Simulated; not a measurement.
# I2Sb2Se4Mn2, PBE: a self-consistent calculation at fixed positions

Program: an electronic-structure code (development build), plane waves with its own PAW datasets. The cell is strained, with displaced atoms. It was generated, and needn't be a real material.

## Input

Lengths are in Å, energies in eV and positions fractional. Keys for the starting density, mixing and convergence are left out.

```yaml
crystal:
  lattice:
    - [-0.024218, 4.120019, 0.000286]
    - [6.814105, -2.099971, -0.002824]
    - [0.23283, -0.002059, -10.497823]
  atoms:
    - { symbol: I, position: [0.364156, 0.742766, 0.917158] }
    - { symbol: I, position: [0.64406, 0.275423, 0.059257] }
    - { symbol: Sb, position: [0.26431, 0.535057, 0.330008] }
    - { symbol: Sb, position: [0.745931, 0.423781, 0.679145] }
    - { symbol: Se, position: [0.023493, 0.141108, 0.748751] }
    - { symbol: Se, position: [0.923789, 0.87514, 0.26043] }
    - { symbol: Se, position: [0.314607, 0.724028, 0.560751] }
    - { symbol: Se, position: [0.646124, 0.243272, 0.435938] }
    - { symbol: Mn, position: [0.989222, 0.997281, 0.502235] }
    - { symbol: Mn, position: [0.024427, 0.037316, 0.00173] }
kpoints:
  mp_grid: { grid: [5, 3, 2], shift: [0.0, 0.5, 0.5] }
magnetization:
  spin_polarized: true
  magnetic_field: -15.53
scf:
  occupations: { method: fermi_dirac }
hamiltonian:
  pseudopotentials: { kind: paw }
  xc: pbe
basis:
  ecutwfc: 420
```

## Result

- Free energy: -57671.1528 eV per cell, -5767.1153 eV per atom (its zero depends on the PAW datasets)
- Energy extrapolated to zero smearing: -57671.1458 eV per cell
- Valence electrons: 158
- k-points at the start of the run: 15
- Spin: collinear
- Total spin moment of the cell: about 0.0 μB

Electrons near each atom are the smooth valence density's integral over a sphere (radii in Å: I 1.40, Sb 1.40, Se 1.40, Mn 1.40). The spheres may overlap, only waves up to 11 Å⁻¹ are summed, and the values aren't ionic charges. The spin moments are the program's own, from other spheres that don't overlap.

| Atom | Electrons | Spin moment, μB |
|---|---|---|
| I 1 | 15.07 | -0.05 |
| I 2 | 15.14 | -0.05 |
| Sb 3 | 12.76 | 0.04 |
| Sb 4 | 12.80 | 0.02 |
| Se 5 | 14.93 | 0.01 |
| Se 6 | 14.82 | 0.04 |
| Se 7 | 14.91 | 0.01 |
| Se 8 | 14.93 | 0.00 |
| Mn 9 | 13.84 | 4.20 |
| Mn 10 | 13.86 | -4.25 |

Long-wave Fourier components of the smooth valence density, as its integral over the cell times exp(-iG·r), in electrons:

| h k l | d, Å | Re | Im |
|---|---|---|---|
| 0 0 1 | 10.498 | -13.4 | 2.31 |
| 0 1 0 | 6.800 | 17.4 | -7.01 |
| 0 1 1 | 5.767 | 13.9 | -4.35 |
| 0 1 -1 | 5.649 | 2.91 | -2.42 |
| 0 0 2 | 5.249 | 21.1 | 4.81 |
| 0 1 2 | 4.201 | 6.58 | -0.56 |
| 0 1 -2 | 4.110 | 23.9 | -4.02 |
| 1 -1 0 | 3.956 | 0.59 | 6.26 |
| 1 0 0 | 3.930 | 17.4 | 1.82 |
| 1 -1 -1 | 3.710 | 12.8 | 5.58 |
| 1 -1 1 | 3.693 | -1.79 | -7.68 |
| 1 0 1 | 3.688 | 2.45 | 1.76 |
| 1 0 -1 | 3.673 | -7.80 | -1.71 |
| 0 0 3 | 3.499 | 18.0 | -0.92 |

This state isn't known to be the ground state.
